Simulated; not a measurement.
# Mn2Ge2O6, PBE: a self-consistent calculation at fixed positions

Program: an electronic-structure code (development build), plane waves with its own PAW datasets. The cell matches entry 2000246 of the Crystallography Open Database, at 0.977 times its volume per atom.

## Input

Lengths are in Å, energies in eV and positions fractional. Keys for the starting density, mixing and convergence are left out.

```yaml
crystal:
  lattice:
    - [2.48817247, 1.43654896, 4.73805632]
    - [-2.48817247, 1.43654896, 4.73805632]
    - [0.0, -2.87309793, 4.73805632]
  symmetry: { detect: false, time_reversal: true }
  atoms:
    - { symbol: Mn, position: [0.36388, 0.36388, 0.36388], spin: 4.5 }
    - { symbol: Mn, position: [0.63612, 0.63612, 0.63612], spin: 4.5 }
    - { symbol: Ge, position: [0.15687, 0.15687, 0.15687] }
    - { symbol: Ge, position: [0.84313, 0.84313, 0.84313] }
    - { symbol: O, position: [0.5599, 0.9582, 0.204] }
    - { symbol: O, position: [0.204, 0.5599, 0.9582] }
    - { symbol: O, position: [0.9582, 0.204, 0.5599] }
    - { symbol: O, position: [0.4401, 0.0418, 0.796] }
    - { symbol: O, position: [0.796, 0.4401, 0.0418] }
    - { symbol: O, position: [0.0418, 0.796, 0.4401] }
kpoints:
  mp_grid: { grid: [5, 5, 5], shift: [0.5, 0.5, 0.5] }
magnetization:
  spin_polarized: true
scf:
  occupations: { method: fermi_dirac }
  lower_state_search: standard
hamiltonian:
  pseudopotentials: { kind: paw }
  xc: pbe
basis:
  ecutwfc: 420
```

## Result

- Free energy: -19792.3571 eV per cell, -1979.2357 eV per atom (its zero depends on the PAW datasets)
- Energy extrapolated to zero smearing: -19792.3571 eV per cell
- Valence electrons: 94
- k-points at the start of the run: 63
- Spin: collinear
- Total spin moment of the cell: about 0.0 μB

Electrons near each atom are the smooth valence density's integral over a sphere (radii in Å: Mn 1.40, Ge 1.40, O 0.95). The spheres may overlap, only waves up to 11 Å⁻¹ are summed, and the values aren't ionic charges. The spin moments are the program's own, from other spheres that don't overlap.

| Atom | Electrons | Spin moment, μB |
|---|---|---|
| Mn 1 | 14.25 | 3.98 |
| Mn 2 | 14.25 | -3.98 |
| Ge 3 | 14.60 | 0.00 |
| Ge 4 | 14.60 | 0.00 |
| O 5 | 5.80 | -0.02 |
| O 6 | 5.80 | -0.02 |
| O 7 | 5.80 | -0.02 |
| O 8 | 5.80 | 0.02 |
| O 9 | 5.80 | 0.02 |
| O 10 | 5.80 | 0.02 |

Long-wave Fourier components of the smooth valence density, as its integral over the cell times exp(-iG·r), in electrons:

| h k l | d, Å | Re | Im |
|---|---|---|---|
| 1 1 1 | 4.738 | -7.25 | 0.00 |
| 0 0 1 | 4.124 | -0.25 | 0.00 |
| 1 0 0 | 4.124 | -0.25 | 0.00 |
| 0 1 0 | 4.124 | -0.25 | 0.00 |
| 1 1 0 | 3.685 | -15.2 | 0.00 |
| 1 0 1 | 3.685 | -15.2 | 0.00 |
| 0 1 1 | 3.685 | -15.2 | 0.00 |
| 1 1 2 | 2.742 | -29.1 | 0.00 |
| 1 2 1 | 2.742 | -29.1 | 0.00 |
| 2 1 1 | 2.742 | -29.1 | 0.00 |
| 0 1 -1 | 2.488 | 24.5 | 0.00 |
| 1 0 -1 | 2.488 | 24.5 | 0.00 |
| 1 -1 0 | 2.488 | 24.5 | 0.00 |
| 2 2 1 | 2.373 | 9.64 | 0.00 |

This state isn't known to be the ground state.
